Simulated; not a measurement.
# P2Ni2Eu, PBE +U: a self-consistent calculation at fixed positions

Program: an electronic-structure code (development build), plane waves with its own PAW datasets. The cell matches entry 1527591 of the Crystallography Open Database, at 1.007 times its volume per atom.

## Input

Lengths are in Å, energies in eV and positions fractional. Keys for the starting density, mixing and convergence are left out.

```yaml
crystal:
  lattice:
    - [-1.9733719, 1.9733719, 4.74501232]
    - [1.9733719, -1.9733719, 4.74501232]
    - [1.9733719, 1.9733719, -4.74501232]
  atoms:
    - { symbol: P, position: [0.3748, 0.3748, 0.0] }
    - { symbol: P, position: [0.6252, 0.6252, 0.0] }
    - { symbol: Ni, position: [0.75, 0.25, 0.5] }
    - { symbol: Ni, position: [0.25, 0.75, 0.5] }
    - { symbol: Eu, position: [0.0, 0.0, 0.0] }
kpoints:
  mp_grid: { grid: [5, 5, 6], shift: [0.0, 0.0, 0.5] }
magnetization:
  spin_polarized: true
scf:
  occupations: { method: fermi_dirac, width: 0.0543 }
hamiltonian:
  pseudopotentials: { kind: paw }
  xc: pbe
  hubbard:
    projectors: all-electron-ortho-atomic
    sites: [{ species: Eu, l: f, u_eff: 6.25 }]
basis:
  ecutwfc: 420
```

## Result

- Free energy: -21961.1955 eV per cell, -4392.2391 eV per atom (its zero depends on the PAW datasets)
- Energy extrapolated to zero smearing: -21961.1867 eV per cell
- Valence electrons: 63
- k-points at the start of the run: 45
- Spin: collinear
- Total spin moment of the cell: about 7.0 μB

Electrons near each atom are the smooth valence density's integral over a sphere (radii in Å: P 1.39, Ni 1.38, Eu 1.40). The spheres may overlap, only waves up to 11 Å⁻¹ are summed, and the values aren't ionic charges. The spin moments are the program's own, from other spheres that don't overlap.

| Atom | Electrons | Spin moment, μB |
|---|---|---|
| P 1 | 4.89 | -0.02 |
| P 2 | 4.89 | -0.02 |
| Ni 3 | 18.02 | -0.01 |
| Ni 4 | 18.02 | -0.01 |
| Eu 5 | 15.03 | 6.82 |

Eigenvalues of the Hubbard occupation matrices (spin up; spin down):

- Eu 5 4f: 0.97 0.98 0.98 0.98 0.99 0.99 0.99; 0.00 0.00 0.00 0.00 0.00 0.00 0.00

Long-wave Fourier components of the smooth valence density, as its integral over the cell times exp(-iG·r), in electrons:

| h k l | d, Å | Re | Im |
|---|---|---|---|
| 1 1 -1 | 4.745 | -18.7 | 0.00 |
| 1 0 -1 | 3.644 | 7.88 | 0.00 |
| 0 1 0 | 3.644 | 7.88 | 0.00 |
| 0 1 -1 | 3.644 | 7.88 | 0.00 |
| 1 0 0 | 3.644 | 7.88 | 0.00 |
| 0 0 1 | 2.791 | -14.2 | 0.00 |
| 1 -1 0 | 2.791 | -14.2 | 0.00 |
| 1 2 -2 | 2.468 | 9.49 | 0.00 |
| 1 2 -1 | 2.468 | 9.49 | 0.00 |
| 2 1 -2 | 2.468 | 9.49 | 0.00 |
| 2 1 -1 | 2.468 | 9.49 | 0.00 |
| 0 2 -1 | 2.406 | 31.8 | 0.00 |
| 1 1 -2 | 2.406 | 31.8 | 0.00 |
| 2 0 -1 | 2.406 | 31.8 | 0.00 |

This state isn't known to be the ground state.
